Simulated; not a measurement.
# Tl2Ba3Cl2O5, LDA: a self-consistent calculation at fixed positions

Program: an electronic-structure code (development build), plane waves with its own PAW datasets. The cell matches entry 1001756 of the Crystallography Open Database, at 1.009 times its volume per atom.

## Input

Lengths are in Å, energies in eV and positions fractional. Keys for the starting density, mixing and convergence are left out.

```yaml
crystal:
  lattice:
    - [0.0, 4.363012, 0.0]
    - [4.363012, 0.0, 0.0]
    - [2.181506, 2.181506, -12.721733]
  atoms:
    - { symbol: Tl, position: [0.5828, 0.5828, 0.8344] }
    - { symbol: Tl, position: [0.4172, 0.4172, 0.1656] }
    - { symbol: Ba, position: [0.0, 0.0, 0.0] }
    - { symbol: Ba, position: [0.1643, 0.1643, 0.6714] }
    - { symbol: Ba, position: [0.8357, 0.8357, 0.3286] }
    - { symbol: Cl, position: [0.7095, 0.7095, 0.581] }
    - { symbol: Cl, position: [0.2905, 0.2905, 0.419] }
    - { symbol: O, position: [0.5, 0.5, 0.0] }
    - { symbol: O, position: [0.5907, 0.0907, 0.8186] }
    - { symbol: O, position: [0.0907, 0.5907, 0.8186] }
    - { symbol: O, position: [0.4093, 0.9093, 0.1814] }
    - { symbol: O, position: [0.9093, 0.4093, 0.1814] }
kpoints:
  mp_grid: { grid: [4, 4, 2], shift: [0.0, 0.0, 0.5] }
magnetization:
  spin_polarized: false
scf:
  occupations: { method: methfessel_paxton, width: 0.0152 }
  lower_state_search: "off"
hamiltonian:
  pseudopotentials: { kind: paw }
  xc: lda
basis:
  ecutwfc: 420
```

## Result

- Free energy: -44506.1193 eV per cell, -3708.8433 eV per atom (its zero depends on the PAW datasets)
- Energy extrapolated to zero smearing: -44506.1191 eV per cell
- Valence electrons: 100
- k-points at the start of the run: 10
- Spin: not polarised

Electrons near each atom are the smooth valence density's integral over a sphere (radii in Å: Tl 1.40, Ba 1.40, Cl 1.28, O 0.95). The spheres may overlap, only waves up to 11 Å⁻¹ are summed, and the values aren't ionic charges.

| Atom | Electrons |
|---|---|
| Tl 1 | 11.50 |
| Tl 2 | 11.50 |
| Ba 3 | 7.28 |
| Ba 4 | 7.33 |
| Ba 5 | 7.33 |
| Cl 6 | 6.19 |
| Cl 7 | 6.19 |
| O 8 | 5.61 |
| O 9 | 5.55 |
| O 10 | 5.55 |
| O 11 | 5.55 |
| O 12 | 5.55 |

Long-wave Fourier components of the smooth valence density, as its integral over the cell times exp(-iG·r), in electrons:

| h k l | d, Å | Re | Im |
|---|---|---|---|
| 0 0 1 | 12.722 | 17.2 | 0.00 |
| 0 0 2 | 6.361 | -14.4 | 0.00 |
| 0 1 0 | 4.300 | -12.4 | 0.00 |
| 0 1 1 | 4.300 | -12.4 | 0.00 |
| 1 0 0 | 4.300 | -12.4 | 0.00 |
| 1 0 1 | 4.300 | -12.4 | 0.00 |
| 0 0 3 | 4.241 | -17.3 | 0.00 |
| 0 1 -1 | 3.880 | -3.87 | 0.00 |
| 1 0 -1 | 3.880 | -3.87 | 0.00 |
| 0 1 2 | 3.880 | -3.87 | 0.00 |
| 1 0 2 | 3.880 | -3.87 | 0.00 |
| 0 1 -2 | 3.312 | 8.00 | 0.00 |
| 1 0 -2 | 3.312 | 8.00 | 0.00 |
| 0 1 3 | 3.312 | 8.00 | 0.00 |

This state isn't known to be the ground state.
